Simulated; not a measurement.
# Y2C2I2, PBE: a self-consistent calculation at fixed positions

Program: an electronic-structure code (development build), plane waves with its own PAW datasets. The cell is strained, with displaced atoms. It was generated, and needn't be a real material.

## Input

Lengths are in Å, energies in eV and positions fractional. Keys for the starting density, mixing and convergence are left out.

```yaml
crystal:
  lattice:
    - [-0.012642, 3.819002, 0.005448]
    - [3.539089, -1.921231, -0.01765]
    - [0.576375, -0.016422, -10.259451]
  atoms:
    - { symbol: "Y", position: [0.144262, 0.295175, 0.854744] }
    - { symbol: "Y", position: [0.857672, 0.71434, 0.124311] }
    - { symbol: C, position: [0.415561, 0.838929, 0.964439] }
    - { symbol: C, position: [0.580546, 0.140365, 0.024273] }
    - { symbol: I, position: [0.153243, 0.355376, 0.338213] }
    - { symbol: I, position: [0.833785, 0.659908, 0.667408] }
kpoints:
  mp_grid: { grid: [5, 5, 2], shift: [0.5, 0.5, 0.5] }
magnetization:
  spin_polarized: false
scf:
  occupations: { method: fermi_dirac }
  lower_state_search: "off"
hamiltonian:
  pseudopotentials: { kind: paw }
  xc: pbe
basis:
  ecutwfc: 420
```

## Result

- Free energy: -23229.9069 eV per cell, -3871.6511 eV per atom (its zero depends on the PAW datasets)
- Energy extrapolated to zero smearing: -23229.8777 eV per cell
- Valence electrons: 64
- k-points at the start of the run: 25
- Spin: not polarised

Electrons near each atom are the smooth valence density's integral over a sphere (radii in Å: Y 1.40, C 1.06, I 1.40). The spheres may overlap, only waves up to 11 Å⁻¹ are summed, and the values aren't ionic charges.

| Atom | Electrons |
|---|---|
| Y 1 | 9.04 |
| Y 2 | 8.97 |
| C 3 | 4.40 |
| C 4 | 4.38 |
| I 5 | 15.15 |
| I 6 | 15.22 |

Long-wave Fourier components of the smooth valence density, as its integral over the cell times exp(-iG·r), in electrons:

| h k l | d, Å | Re | Im |
|---|---|---|---|
| 0 0 1 | 10.257 | 4.42 | 1.42 |
| 0 0 2 | 5.128 | -8.97 | 0.73 |
| 0 1 0 | 3.526 | -13.3 | 0.92 |
| 0 0 3 | 3.419 | 17.3 | -2.67 |
| 0 1 1 | 3.398 | -0.47 | 1.03 |
| 1 -1 0 | 3.367 | 10.7 | 1.19 |
| 1 0 0 | 3.349 | 14.6 | 0.38 |
| 0 1 -1 | 3.275 | 15.1 | 0.45 |
| 1 -1 -1 | 3.229 | -14.0 | -2.38 |
| 1 0 1 | 3.209 | -13.9 | 0.00 |
| 1 -1 1 | 3.170 | 5.57 | 0.83 |
| 1 0 -1 | 3.159 | 2.80 | 0.79 |
| 0 1 2 | 2.991 | 31.2 | -0.48 |
| 1 -1 -2 | 2.856 | 16.1 | 1.12 |

This state isn't known to be the ground state.
